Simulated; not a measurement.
# Si4C4H2K2, a composed functional: a self-consistent calculation at fixed positions

Program: an electronic-structure code (development build), plane waves with its own PAW datasets. The cell is a known structure type with other elements put in, at an estimated volume. It was generated, and needn't be a real material.

## Input

Lengths are in Å, energies in eV and positions fractional. Keys for the starting density, mixing and convergence are left out.

```yaml
crystal:
  lattice:
    - [4.14191, 0.0, 0.0]
    - [1.200251, 5.995797, 0.0]
    - [0.546714, 2.053106, 9.023415]
  atoms:
    - { symbol: Si, position: [0.89721, 0.81525, 0.71909] }
    - { symbol: Si, position: [0.10279, 0.18475, 0.28091] }
    - { symbol: Si, position: [0.59625, 0.27147, 0.64509] }
    - { symbol: Si, position: [0.40375, 0.72853, 0.35491] }
    - { symbol: C, position: [0.7996, 0.06094, 0.75257] }
    - { symbol: C, position: [0.2004, 0.93906, 0.24743] }
    - { symbol: C, position: [0.9194, 0.10644, 0.93227] }
    - { symbol: C, position: [0.0806, 0.89356, 0.06773] }
    - { symbol: H, position: [0.860289, 0.321404, 0.94742] }
    - { symbol: H, position: [0.139711, 0.678596, 0.05258] }
    - { symbol: K, position: [0.4499, 0.6788, 0.6228] }
    - { symbol: K, position: [0.5501, 0.3212, 0.3772] }
kpoints:
  mp_grid: { grid: [5, 3, 2], shift: [0.0, 0.0, 0.0] }
magnetization:
  spin_polarized: false
scf:
  occupations: { method: fermi_dirac }
  lower_state_search: "off"
hamiltonian:
  pseudopotentials: { kind: paw }
  xc: { exchange: b88, correlation: pbe }
basis:
  ecutwfc: 420
```

## Result

- Free energy: -6651.9304 eV per cell, -554.3275 eV per atom (its zero depends on the PAW datasets)
- Energy extrapolated to zero smearing: -6651.8412 eV per cell
- Valence electrons: 52
- k-points at the start of the run: 16
- Spin: not polarised

Electrons near each atom are the smooth valence density's integral over a sphere (radii in Å: Si 1.40, C 1.06, H 0.66, K 1.40). The spheres may overlap, only waves up to 11 Å⁻¹ are summed, and the values aren't ionic charges.

| Atom | Electrons |
|---|---|
| Si 1 | 4.07 |
| Si 2 | 4.07 |
| Si 3 | 4.12 |
| Si 4 | 4.12 |
| C 5 | 4.36 |
| C 6 | 4.36 |
| C 7 | 3.56 |
| C 8 | 3.56 |
| H 9 | 0.64 |
| H 10 | 0.64 |
| K 11 | 8.38 |
| K 12 | 8.38 |

Long-wave Fourier components of the smooth valence density, as its integral over the cell times exp(-iG·r), in electrons:

| h k l | d, Å | Re | Im |
|---|---|---|---|
| 0 0 1 | 9.023 | -8.72 | 0.00 |
| 0 1 0 | 5.846 | 6.39 | 0.00 |
| 0 1 1 | 5.494 | 3.98 | 0.00 |
| 0 0 2 | 4.512 | -5.81 | 0.00 |
| 0 1 -1 | 4.474 | 12.6 | 0.00 |
| 1 0 0 | 4.061 | -3.97 | 0.00 |
| 0 1 2 | 4.030 | 7.90 | 0.00 |
| 1 0 1 | 3.724 | 6.42 | 0.00 |
| 1 0 -1 | 3.683 | 22.3 | 0.00 |
| 1 1 0 | 3.675 | 19.0 | 0.00 |
| 1 1 1 | 3.601 | -4.48 | 0.00 |
| 0 1 -2 | 3.241 | -15.0 | 0.00 |
| 1 1 -1 | 3.235 | 0.53 | 0.00 |
| 1 1 2 | 3.090 | -2.91 | 0.00 |

This state isn't known to be the ground state.
